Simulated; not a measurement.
# Nb2Br8, r2SCAN: a self-consistent calculation at fixed positions

Program: an electronic-structure code (development build), plane waves with its own PAW datasets. The cell is strained, with displaced atoms. It was generated, and needn't be a real material.

## Input

Lengths are in Å, energies in eV and positions fractional. Keys for the starting density, mixing and convergence are left out.

```yaml
crystal:
  lattice:
    - [0.102525, 7.103893, -0.015297]
    - [4.127507, -3.503021, 4.574819]
    - [4.550826, 3.625957, -4.534912]
  atoms:
    - { symbol: Nb, position: [0.217289, 0.005902, 0.006309] }
    - { symbol: Nb, position: [0.776348, 0.992494, 0.975844] }
    - { symbol: Br, position: [0.244197, 0.273767, 0.806718] }
    - { symbol: Br, position: [0.803025, 0.728981, 0.170904] }
    - { symbol: Br, position: [0.274542, 0.745154, 0.702049] }
    - { symbol: Br, position: [0.226719, 0.267554, 0.303691] }
    - { symbol: Br, position: [0.684843, 0.232982, 0.330729] }
    - { symbol: Br, position: [0.737542, 0.755208, 0.723256] }
    - { symbol: Br, position: [0.70294, 0.2149, 0.837034] }
    - { symbol: Br, position: [0.335552, 0.774578, 0.194284] }
kpoints:
  mp_grid: { grid: [3, 3, 3], shift: [0.0, 0.0, 0.0] }
magnetization:
  spin_polarized: false
scf:
  occupations: { method: gaussian, width: 0.26 }
  lower_state_search: "off"
hamiltonian:
  pseudopotentials: { kind: paw }
  xc: r2scan
basis:
  ecutwfc: 500
```

## Result

- Free energy: -31478.9010 eV per cell, -3147.8901 eV per atom (its zero depends on the PAW datasets)
- Energy extrapolated to zero smearing: -31478.8974 eV per cell
- Valence electrons: 82
- k-points at the start of the run: 14
- Spin: not polarised

Electrons near each atom are the smooth valence density's integral over a sphere (radii in Å: Nb 1.40, Br 1.40). The spheres may overlap, only waves up to 11 Å⁻¹ are summed, and the values aren't ionic charges.

| Atom | Electrons |
|---|---|
| Nb 1 | 11.20 |
| Nb 2 | 11.49 |
| Br 3 | 6.12 |
| Br 4 | 6.16 |
| Br 5 | 6.13 |
| Br 6 | 6.12 |
| Br 7 | 6.10 |
| Br 8 | 6.36 |
| Br 9 | 6.22 |
| Br 10 | 6.15 |

Long-wave Fourier components of the smooth valence density, as the integral over the cell of the density times exp(-iG·r), in electrons:

| h k l | d, Å | Re | Im |
|---|---|---|---|
| 0 0 1 | 6.374 | 23.8 | 1.57 |
| 0 1 0 | 6.183 | 22.0 | 0.15 |
| 1 -1 1 | 5.610 | 1.41 | 0.53 |
| 1 0 0 | 5.585 | -1.18 | -0.04 |
| 1 0 1 | 5.572 | 2.06 | 1.68 |
| 1 -1 0 | 5.419 | 4.22 | 1.61 |
| 0 1 -1 | 4.548 | 19.7 | 0.41 |
| 0 1 1 | 4.336 | 16.9 | 2.82 |
| 1 -1 2 | 3.564 | -0.76 | -2.89 |
| 2 -1 1 | 3.551 | -15.2 | -7.81 |
| 1 0 -1 | 3.511 | 4.59 | 1.05 |
| 1 0 2 | 3.501 | 0.71 | 1.16 |
| 1 1 0 | 3.484 | 0.54 | 1.75 |
| 1 -2 1 | 3.457 | 1.84 | 0.74 |

This state isn't known to be the ground state.
